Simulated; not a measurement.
# Rb3F6Tl, a composed functional: a self-consistent calculation at fixed positions

Program: an electronic-structure code (development build), plane waves with its own PAW datasets. The cell is strained, with displaced atoms. It was generated, and needn't be a real material.

## Input

Lengths are in Å, energies in eV and positions fractional. Keys for the starting density, mixing and convergence are left out.

```yaml
crystal:
  lattice:
    - [0.006689, 6.636034, 0.000175]
    - [6.640633, 0.006689, 0.000528]
    - [3.32328, 3.321235, -4.797571]
  atoms:
    - { symbol: Rb, position: [0.500669, 0.48168, 0.002153] }
    - { symbol: F, position: [0.213289, 0.18585, 0.605005] }
    - { symbol: F, position: [0.765591, 0.794837, 0.431985] }
    - { symbol: Rb, position: [0.743033, 0.240087, 0.50312] }
    - { symbol: Rb, position: [0.261284, 0.751878, 0.490129] }
    - { symbol: F, position: [0.007264, 0.269479, 0.003725] }
    - { symbol: F, position: [0.276037, 0.017007, 0.004184] }
    - { symbol: F, position: [0.981424, 0.703589, 0.012339] }
    - { symbol: F, position: [0.705031, 0.005559, 0.983511] }
    - { symbol: Tl, position: [0.999915, 0.007467, 0.991418] }
kpoints:
  mp_grid: { grid: [2, 2, 2], shift: [0, 0, 0] }
magnetization:
  spin_polarized: false
scf:
  occupations: { method: fermi_dirac, width: 0.1037 }
hamiltonian:
  pseudopotentials: { kind: paw }
  xc:
    exchange: pbe
    correlation: pbe
    exx: { coeff: 0.362, omega: 0.235 }
basis:
  ecutwfc: 420
```

## Result

The hybrid ran on the mesh above. Its free energy and density were then corrected to a 4×4×4 mesh, by adding the change that a PBE run showed between the two meshes.

- Free energy: -26113.1864 eV per cell, -2611.3186 eV per atom (its zero depends on the PAW datasets)
- Valence electrons: 82
- k-points at the start of the run: 8
- Spin: not polarised

Electrons near each atom are the smooth valence density's integral over a sphere (radii in Å: Rb 1.40, F 0.96, Tl 1.40). The spheres may overlap, only waves up to 11 Å⁻¹ are summed, and the values aren't ionic charges.

| Atom | Electrons |
|---|---|
| Rb 1 | 7.44 |
| F 2 | 6.87 |
| F 3 | 6.77 |
| Rb 4 | 7.47 |
| Rb 5 | 7.46 |
| F 6 | 6.93 |
| F 7 | 6.87 |
| F 8 | 6.82 |
| F 9 | 6.82 |
| Tl 10 | 12.82 |

Long-wave Fourier components of the smooth valence density, as its integral over the cell times exp(-iG·r), in electrons:

| h k l | d, Å | Re | Im |
|---|---|---|---|
| 0 1 0 | 5.461 | 19.2 | -2.09 |
| 0 1 1 | 5.460 | 17.2 | -1.28 |
| 1 0 0 | 5.458 | 15.3 | 0.57 |
| 1 0 1 | 5.458 | 18.3 | -0.20 |
| 0 0 1 | 4.798 | 18.4 | 1.29 |
| 1 1 1 | 4.699 | 8.70 | 0.10 |
| 1 -1 0 | 4.689 | 12.0 | 0.01 |
| 1 1 0 | 3.357 | 5.17 | -1.34 |
| 1 1 2 | 3.357 | 4.76 | 2.08 |
| 1 -1 1 | 3.354 | 8.22 | 0.59 |
| 1 -1 -1 | 3.353 | 8.24 | -2.59 |
| 0 2 1 | 3.320 | 34.2 | -1.03 |
| 2 0 1 | 3.318 | 34.8 | -0.89 |
| 0 1 -1 | 2.882 | 2.09 | -4.20 |

This state isn't known to be the ground state.
